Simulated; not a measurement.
# F6AgSn, r2SCAN: a self-consistent calculation at fixed positions

Program: an electronic-structure code (development build), plane waves with its own PAW datasets. The cell is strained, with displaced atoms. It was generated, and needn't be a real material.

## Input

Lengths are in Å, energies in eV and positions fractional. Keys for the starting density, mixing and convergence are left out.

```yaml
crystal:
  lattice:
    - [5.136089, -0.12917, 0.051451]
    - [-2.610327, 4.615149, -0.025915]
    - [0.184677, -2.717572, 4.696813]
  atoms:
    - { symbol: F, position: [0.247193, 0.804324, 0.696419] }
    - { symbol: F, position: [0.744358, 0.159533, 0.294724] }
    - { symbol: F, position: [0.557512, 0.45292, 0.730119] }
    - { symbol: F, position: [0.406641, 0.559954, 0.306508] }
    - { symbol: F, position: [0.817996, 0.102154, 0.767304] }
    - { symbol: F, position: [0.179078, 0.904967, 0.298301] }
    - { symbol: Ag, position: [0.959119, 0.990535, 0.016773] }
    - { symbol: Sn, position: [0.519063, 0.007301, 0.522887] }
kpoints:
  mp_grid: { grid: [4, 5, 4], shift: [0.0, 0.0, 0.0] }
magnetization:
  spin_polarized: false
scf:
  occupations: { method: fermi_dirac }
  lower_state_search: "off"
hamiltonian:
  pseudopotentials: { kind: paw }
  xc: r2scan
basis:
  ecutwfc: 500
```

## Result

- Free energy: -18498.2892 eV per cell, -2312.2861 eV per atom (its zero depends on the PAW datasets)
- Energy extrapolated to zero smearing: -18498.2072 eV per cell
- Valence electrons: 75
- k-points at the start of the run: 42
- Spin: not polarised

Electrons near each atom are the smooth valence density's integral over a sphere (radii in Å: F 0.96, Ag 1.40, Sn 1.40). The spheres may overlap, only waves up to 11 Å⁻¹ are summed, and the values aren't ionic charges.

| Atom | Electrons |
|---|---|
| F 1 | 6.84 |
| F 2 | 6.87 |
| F 3 | 6.74 |
| F 4 | 6.81 |
| F 5 | 6.89 |
| F 6 | 6.80 |
| Ag 7 | 17.96 |
| Sn 8 | 14.19 |

Long-wave Fourier components of the smooth valence density, as its integral over the cell times exp(-iG·r), in electrons:

| h k l | d, Å | Re | Im |
|---|---|---|---|
| 0 0 1 | 4.695 | -3.03 | 0.34 |
| 1 -1 0 | 4.314 | -0.16 | 5.88 |
| 1 0 0 | 4.284 | -1.36 | 3.69 |
| 0 1 -1 | 4.235 | 4.60 | 0.65 |
| 0 1 0 | 3.939 | 27.7 | 1.37 |
| 1 -1 1 | 3.823 | 26.9 | 1.07 |
| 1 0 -1 | 3.616 | 28.5 | 9.17 |
| 1 0 1 | 2.848 | 17.2 | 2.36 |
| 1 -1 -1 | 2.776 | 18.8 | 4.30 |
| 0 1 -2 | 2.694 | 12.7 | 3.57 |
| 1 -2 1 | 2.649 | 0.71 | 0.05 |
| 2 -1 0 | 2.565 | 0.34 | 2.65 |
| 1 1 -1 | 2.564 | 10.6 | 3.69 |
| 0 1 1 | 2.470 | 4.47 | -2.44 |

This state isn't known to be the ground state.
